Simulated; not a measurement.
# Bi2Si2K2Se8, a composed functional: a self-consistent calculation at fixed positions

Program: an electronic-structure code (development build), plane waves with its own PAW datasets. The cell is a known structure type with other elements put in, at an estimated volume. It was generated, and needn't be a real material.

## Input

Lengths are in Å, energies in eV and positions fractional. Keys for the starting density, mixing and convergence are left out.

```yaml
crystal:
  lattice:
    - [6.665772, 0.0, 0.0]
    - [0.0, 6.827593, 0.0]
    - [-2.720726, 0.0, 8.45884]
  atoms:
    - { symbol: Bi, position: [0.27007, 0.21137, 0.44926] }
    - { symbol: Bi, position: [0.72993, 0.71137, 0.55074] }
    - { symbol: Si, position: [0.7165, 0.1785, 0.32] }
    - { symbol: Si, position: [0.2835, 0.6785, 0.68] }
    - { symbol: K, position: [0.2251, 0.1914, 0.934] }
    - { symbol: K, position: [0.7749, 0.6914, 0.066] }
    - { symbol: Se, position: [0.4811, 0.9418, 0.7095] }
    - { symbol: Se, position: [0.5189, 0.4418, 0.2905] }
    - { symbol: Se, position: [0.5205, 0.4424, 0.7267] }
    - { symbol: Se, position: [0.4795, 0.9424, 0.2733] }
    - { symbol: Se, position: [0.9116, 0.1777, 0.1645] }
    - { symbol: Se, position: [0.0884, 0.6777, 0.8355] }
    - { symbol: Se, position: [0.0858, 0.6324, 0.4343] }
    - { symbol: Se, position: [0.9142, 0.1324, 0.5657] }
kpoints:
  mp_grid: { grid: [3, 3, 2], shift: [0.5, 0.0, 0.0] }
magnetization:
  spin_polarized: false
scf:
  occupations: { method: fermi_dirac, width: 0.1328 }
  lower_state_search: "off"
hamiltonian:
  pseudopotentials: { kind: paw }
  xc:
    exchange: { pbe: { weight: 1.0, kappa: 0.671, mu: 0.2247 } }
    correlation: pbesol
basis:
  ecutwfc: 420
```

## Result

- Free energy: -73003.7657 eV per cell, -5214.5547 eV per atom (its zero depends on the PAW datasets)
- Energy extrapolated to zero smearing: -73003.7638 eV per cell
- Valence electrons: 184
- k-points at the start of the run: 8
- Spin: not polarised

Electrons near each atom are the smooth valence density's integral over a sphere (radii in Å: Bi 1.40, Si 1.40, K 1.40, Se 1.40). The spheres may overlap, only waves up to 11 Å⁻¹ are summed, and the values aren't ionic charges.

| Atom | Electrons |
|---|---|
| Bi 1 | 12.63 |
| Bi 2 | 12.63 |
| Si 3 | 4.16 |
| Si 4 | 4.16 |
| K 5 | 7.80 |
| K 6 | 7.80 |
| Se 7 | 15.19 |
| Se 8 | 15.19 |
| Se 9 | 15.16 |
| Se 10 | 15.16 |
| Se 11 | 15.18 |
| Se 12 | 15.18 |
| Se 13 | 15.16 |
| Se 14 | 15.16 |

Long-wave Fourier components of the smooth valence density, as its integral over the cell times exp(-iG·r), in electrons:

| h k l | d, Å | Re | Im |
|---|---|---|---|
| 0 0 1 | 8.459 | -38.0 | 0.00 |
| 1 0 0 | 6.346 | -10.0 | 0.00 |
| 1 0 -1 | 6.041 | -3.25 | 0.00 |
| 0 1 1 | 5.313 | -19.2 | -5.37 |
| 0 1 -1 | 5.313 | 19.2 | 5.37 |
| 1 1 0 | 4.648 | -4.19 | 1.23 |
| 1 -1 0 | 4.648 | 4.19 | 1.23 |
| 1 1 -1 | 4.524 | 12.2 | -3.27 |
| 1 -1 -1 | 4.524 | -12.2 | -3.27 |
| 1 0 1 | 4.462 | 14.5 | 0.00 |
| 0 0 2 | 4.229 | -19.6 | 0.00 |
| 1 0 -2 | 4.155 | 11.6 | 0.00 |
| 1 1 1 | 3.735 | -4.80 | -4.94 |
| 1 -1 1 | 3.735 | 4.80 | -4.94 |

This state isn't known to be the ground state.
